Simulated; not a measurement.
# K3GaF6, r2SCAN: a self-consistent calculation at fixed positions

Program: an electronic-structure code (development build), plane waves with its own PAW datasets. The cell is strained, with displaced atoms. It was generated, and needn't be a real material.

## Input

Lengths are in Å, energies in eV and positions fractional. Keys for the starting density, mixing and convergence are left out.

```yaml
crystal:
  lattice:
    - [-0.014309, 4.408658, 4.477469]
    - [4.438787, -0.003653, 4.466812]
    - [4.436078, 4.395292, -0.000944]
  atoms:
    - { symbol: K, position: [0.249892, 0.261529, 0.246821] }
    - { symbol: K, position: [0.75671, 0.738869, 0.757892] }
    - { symbol: K, position: [0.981102, 0.020024, 0.013974] }
    - { symbol: Ga, position: [0.492067, 0.488048, 0.52383] }
    - { symbol: F, position: [0.70369, 0.285739, 0.280222] }
    - { symbol: F, position: [0.274964, 0.714226, 0.29059] }
    - { symbol: F, position: [0.303281, 0.697954, 0.721781] }
    - { symbol: F, position: [0.721366, 0.286408, 0.70853] }
    - { symbol: F, position: [0.279232, 0.277104, 0.718753] }
    - { symbol: F, position: [0.692444, 0.742619, 0.282462] }
kpoints:
  mp_grid: { grid: [4, 4, 4], shift: [0.0, 0.5, 0.0] }
magnetization:
  spin_polarized: false
scf:
  occupations: { method: fermi_dirac }
  lower_state_search: "off"
hamiltonian:
  pseudopotentials: { kind: paw }
  xc: r2scan
basis:
  ecutwfc: 500
```

## Result

- Free energy: -13288.8132 eV per cell, -1328.8813 eV per atom (its zero depends on the PAW datasets)
- Energy extrapolated to zero smearing: -13288.8132 eV per cell
- Valence electrons: 82
- k-points at the start of the run: 32
- Spin: not polarised

Electrons near each atom are the smooth valence density's integral over a sphere (radii in Å: K 1.40, Ga 1.40, F 0.96). The spheres may overlap, only waves up to 11 Å⁻¹ are summed, and the values aren't ionic charges.

| Atom | Electrons |
|---|---|
| K 1 | 7.77 |
| K 2 | 7.77 |
| K 3 | 7.93 |
| Ga 4 | 13.11 |
| F 5 | 6.74 |
| F 6 | 6.73 |
| F 7 | 6.77 |
| F 8 | 6.77 |
| F 9 | 6.75 |
| F 10 | 6.72 |

Long-wave Fourier components of the smooth valence density, as its integral over the cell times exp(-iG·r), in electrons:

| h k l | d, Å | Re | Im |
|---|---|---|---|
| 1 0 0 | 5.142 | -13.4 | 0.05 |
| 0 1 0 | 5.125 | -12.8 | -1.72 |
| 0 0 1 | 5.121 | -11.6 | 0.91 |
| 1 1 1 | 5.120 | -10.5 | -0.56 |
| 1 1 0 | 4.473 | 17.6 | 1.72 |
| 0 1 1 | 4.445 | 17.9 | -3.32 |
| 1 0 1 | 4.404 | 17.7 | 0.21 |
| 1 0 -1 | 3.157 | 15.9 | 2.14 |
| 1 2 1 | 3.149 | 14.8 | -1.33 |
| 2 1 1 | 3.141 | 15.3 | -1.64 |
| 0 1 -1 | 3.135 | 15.0 | 3.30 |
| 1 -1 0 | 3.134 | 15.8 | 3.09 |
| 1 1 2 | 3.122 | 15.0 | -3.18 |
| 2 1 0 | 2.696 | -1.91 | -0.30 |

This state isn't known to be the ground state.
